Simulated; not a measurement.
# Cs2SbNaF5, r2SCAN: a self-consistent calculation at fixed positions

Program: an electronic-structure code (development build), plane waves with its own PAW datasets. The cell is a crystal's, with a point defect. It was generated, and needn't be a real material.

## Input

Lengths are in Å, energies in eV and positions fractional. Keys for the starting density, mixing and convergence are left out.

```yaml
crystal:
  lattice:
    - [0.028721, 4.571415, 4.580874]
    - [4.59148, 0.042579, 4.567016]
    - [4.608439, 4.574516, 0.02562]
  atoms:
    - { symbol: Cs, position: [0.313383, 0.222136, 0.217039] }
    - { symbol: Cs, position: [0.762544, 0.74487, 0.754516] }
    - { symbol: Sb, position: [0.97833, 0.012954, 0.033] }
    - { symbol: Na, position: [0.505554, 0.529909, 0.492661] }
    - { symbol: F, position: [0.753046, 0.259387, 0.240369] }
    - { symbol: F, position: [0.238806, 0.768202, 0.788323] }
    - { symbol: F, position: [0.790856, 0.211738, 0.759166] }
    - { symbol: F, position: [0.246708, 0.206885, 0.801996] }
    - { symbol: F, position: [0.772446, 0.788429, 0.251556] }
kpoints:
  mp_grid: { grid: [4, 4, 4], shift: [0.5, 0.5, 0.0] }
magnetization:
  spin_polarized: false
scf:
  occupations: { method: fermi_dirac, width: 0.0533 }
  lower_state_search: "off"
hamiltonian:
  pseudopotentials: { kind: paw }
  xc: r2scan
total_charge: 1
basis:
  ecutwfc: 500
```

## Result

- Free energy: -23422.8714 eV per cell, -2602.5413 eV per atom (its zero depends on the PAW datasets)
- Energy extrapolated to zero smearing: -23422.8714 eV per cell
- Valence electrons: 76
- k-points at the start of the run: 32
- Spin: not polarised

Electrons near each atom are the smooth valence density's integral over a sphere (radii in Å: Cs 1.40, Sb 1.40, Na 1.40, F 0.96). The spheres may overlap, only waves up to 11 Å⁻¹ are summed, and the values aren't ionic charges.

| Atom | Electrons |
|---|---|
| Cs 1 | 6.67 |
| Cs 2 | 6.66 |
| Sb 3 | 13.06 |
| Na 4 | 8.16 |
| F 5 | 6.72 |
| F 6 | 6.69 |
| F 7 | 6.68 |
| F 8 | 6.71 |
| F 9 | 6.77 |

Long-wave Fourier components of the smooth valence density, as its integral over the cell times exp(-iG·r), in electrons:

| h k l | d, Å | Re | Im |
|---|---|---|---|
| 1 1 1 | 5.310 | 8.28 | 5.38 |
| 0 0 1 | 5.270 | 9.68 | 3.47 |
| 1 0 0 | 5.266 | 5.48 | 8.52 |
| 0 1 0 | 5.244 | 10.3 | -5.80 |
| 0 1 1 | 4.585 | 14.3 | -4.84 |
| 1 1 0 | 4.561 | 15.1 | 0.02 |
| 1 0 1 | 4.551 | 27.4 | -1.09 |
| 1 1 2 | 3.247 | 16.5 | -4.91 |
| 1 2 1 | 3.238 | 6.62 | 1.50 |
| 2 1 1 | 3.236 | 17.7 | -0.28 |
| 1 0 -1 | 3.230 | 5.06 | -3.22 |
| 1 -1 0 | 3.214 | 16.9 | 1.19 |
| 0 1 -1 | 3.208 | 18.1 | -3.69 |
| 1 2 2 | 2.774 | 1.44 | 3.81 |

This state isn't known to be the ground state.
